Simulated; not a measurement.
# Nd2, r2SCAN: a self-consistent calculation at fixed positions

Program: an electronic-structure code (development build), plane waves with its own PAW datasets. The cell is a known structure type with other elements put in, at an estimated volume. It was generated, and needn't be a real material.

## Input

Lengths are in Å, energies in eV and positions fractional. Keys for the starting density, mixing and convergence are left out.

```yaml
crystal:
  lattice:
    - [3.619735, 0.0, 0.0]
    - [-1.809868, 3.134785, 0.0]
    - [0.0, 0.0, 5.84051]
  atoms:
    - { symbol: Nd, position: [0.33333, 0.66667, 0.25] }
    - { symbol: Nd, position: [0.66666, 0.33333, 0.75] }
kpoints:
  mp_grid: { grid: [6, 6, 3], shift: [0.0, 0.0, 0.5] }
magnetization:
  spin_polarized: false
scf:
  occupations: { method: fermi_dirac, width: 0.0248 }
  lower_state_search: standard
hamiltonian:
  pseudopotentials: { kind: paw }
  xc: r2scan
basis:
  ecutwfc: 500
```

## Result

- Free energy: -14684.4079 eV per cell, -7342.2040 eV per atom (its zero depends on the PAW datasets)
- Energy extrapolated to zero smearing: -14684.3766 eV per cell
- Valence electrons: 28
- k-points at the start of the run: 56 (the crystal's symmetry wasn't imposed)
- Spin: not polarised

Electrons near each atom are the smooth valence density's integral over a sphere (radii in Å: Nd 1.40). The spheres may overlap, only waves up to 11 Å⁻¹ are summed, and the values aren't ionic charges.

| Atom | Electrons |
|---|---|
| Nd 1 | 11.57 |
| Nd 2 | 11.57 |

Long-wave Fourier components of the smooth valence density, as its integral over the cell times exp(-iG·r), in electrons:

| h k l | d, Å | Re | Im |
|---|---|---|---|
| 0 1 0 | 3.135 | -6.84 | 0.00 |
| 1 -1 0 | 3.135 | -6.84 | 0.00 |
| 1 0 0 | 3.135 | -6.84 | 0.00 |
| 0 0 2 | 2.920 | -12.5 | 0.00 |
| 0 1 1 | 2.762 | 10.0 | 0.00 |
| 0 1 -1 | 2.762 | -10.0 | 0.00 |
| 1 -1 1 | 2.762 | 10.0 | 0.00 |
| 1 -1 -1 | 2.762 | -10.0 | 0.00 |
| 1 0 1 | 2.762 | -10.0 | 0.01 |
| 1 0 -1 | 2.762 | 10.0 | 0.01 |
| 0 1 2 | 2.137 | 3.81 | 0.00 |
| 0 1 -2 | 2.137 | 3.81 | 0.00 |
| 1 -1 2 | 2.137 | 3.81 | 0.00 |
| 1 -1 -2 | 2.137 | 3.81 | 0.00 |

This state isn't known to be the ground state.
